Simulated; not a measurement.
# KAs, a composed functional: a self-consistent calculation at fixed positions

Program: an electronic-structure code (development build), plane waves with its own PAW datasets. The cell is a known structure type with other elements put in, at an estimated volume. It was generated, and needn't be a real material.

## Input

Lengths are in Å, energies in eV and positions fractional. Keys for the starting density, mixing and convergence are left out.

```yaml
crystal:
  lattice:
    - [0.0, 3.194447, 3.194447]
    - [3.194447, 0.0, 3.194447]
    - [3.194447, 3.194447, 0.0]
  atoms:
    - { symbol: K, position: [0.5, 0.5, 0.5] }
    - { symbol: As, position: [0.0, 0.0, 0.0] }
kpoints:
  mp_grid: { grid: [5, 5, 5], shift: [0.0, 0.0, 0.0] }
magnetization:
  spin_polarized: false
scf:
  occupations: { method: fermi_dirac }
  lower_state_search: "off"
hamiltonian:
  pseudopotentials: { kind: paw }
  xc:
    exchange: { pbe: { weight: 1.0, kappa: 1.062, mu: 0.2379 } }
    correlation: lyp
basis:
  ecutwfc: 420
```

## Result

- Free energy: -6413.4722 eV per cell, -3206.7361 eV per atom (its zero depends on the PAW datasets)
- Energy extrapolated to zero smearing: -6413.3917 eV per cell
- Valence electrons: 24
- k-points at the start of the run: 10
- Spin: not polarised

Electrons near each atom are the smooth valence density's integral over a sphere (radii in Å: K 1.40, As 1.40). The spheres may overlap, only waves up to 11 Å⁻¹ are summed, and the values aren't ionic charges.

| Atom | Electrons |
|---|---|
| K 1 | 7.91 |
| As 2 | 13.75 |

Long-wave Fourier components of the smooth valence density, as its integral over the cell times exp(-iG·r), in electrons:

| h k l | d, Å | Re | Im |
|---|---|---|---|
| 0 0 1 | 3.689 | 5.39 | 0.00 |
| 0 1 0 | 3.689 | 5.39 | 0.00 |
| 1 0 0 | 3.689 | 5.39 | 0.00 |
| 1 1 1 | 3.689 | 5.39 | 0.00 |
| 0 1 1 | 3.194 | 15.8 | 0.00 |
| 1 0 1 | 3.194 | 15.8 | 0.00 |
| 1 1 0 | 3.194 | 15.8 | 0.00 |
| 0 1 -1 | 2.259 | 11.7 | 0.00 |
| 1 0 -1 | 2.259 | 11.7 | 0.00 |
| 1 2 1 | 2.259 | 11.7 | 0.00 |
| 1 -1 0 | 2.259 | 11.7 | 0.00 |
| 2 1 1 | 2.259 | 11.7 | 0.00 |
| 1 1 2 | 2.259 | 11.7 | 0.00 |
| 0 1 2 | 1.926 | 4.12 | 0.00 |

This state isn't known to be the ground state.
